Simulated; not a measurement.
# LaAs, PBE: a self-consistent calculation at fixed positions

Program: an electronic-structure code (development build), plane waves with its own PAW datasets. The cell is a known structure type with other elements put in, at an estimated volume. It was generated, and needn't be a real material.

## Input

Lengths are in Å, energies in eV and positions fractional. Keys for the starting density, mixing and convergence are left out.

```yaml
crystal:
  lattice:
    - [0.0, 3.015491, 3.015491]
    - [3.015491, 0.0, 3.015491]
    - [3.015491, 3.015491, 0.0]
  atoms:
    - { symbol: La, position: [0.0, 0.0, 0.0] }
    - { symbol: As, position: [0.5, 0.5, 0.5] }
kpoints:
  mp_grid: { grid: [5, 5, 5], shift: [0.0, 0.0, 0.0] }
magnetization:
  spin_polarized: false
scf:
  occupations: { method: gaussian, width: 0.0255 }
  lower_state_search: "off"
hamiltonian:
  pseudopotentials: { kind: paw }
  xc: pbe
basis:
  ecutwfc: 420
```

## Result

- Free energy: -11109.2559 eV per cell, -5554.6279 eV per atom (its zero depends on the PAW datasets)
- Energy extrapolated to zero smearing: -11109.2555 eV per cell
- Valence electrons: 26
- k-points at the start of the run: 10
- Spin: not polarised

Electrons near each atom are the smooth valence density's integral over a sphere (radii in Å: La 1.40, As 1.40). The spheres may overlap, only waves up to 11 Å⁻¹ are summed, and the values aren't ionic charges.

| Atom | Electrons |
|---|---|
| La 1 | 8.23 |
| As 2 | 14.25 |

Long-wave Fourier components of the smooth valence density, as its integral over the cell times exp(-iG·r), in electrons:

| h k l | d, Å | Re | Im |
|---|---|---|---|
| 0 0 1 | 3.482 | -6.09 | 0.00 |
| 0 1 0 | 3.482 | -6.09 | 0.00 |
| 1 0 0 | 3.482 | -6.09 | 0.00 |
| 1 1 1 | 3.482 | -6.09 | 0.00 |
| 0 1 1 | 3.015 | 14.2 | 0.00 |
| 1 0 1 | 3.015 | 14.2 | 0.00 |
| 1 1 0 | 3.015 | 14.2 | 0.00 |
| 0 1 -1 | 2.132 | 9.37 | 0.00 |
| 1 0 -1 | 2.132 | 9.37 | 0.00 |
| 1 1 2 | 2.132 | 9.37 | 0.00 |
| 1 2 1 | 2.132 | 9.37 | 0.00 |
| 1 -1 0 | 2.132 | 9.37 | 0.00 |
| 2 1 1 | 2.132 | 9.37 | 0.00 |
| 0 1 2 | 1.818 | -5.43 | 0.00 |

This state isn't known to be the ground state.
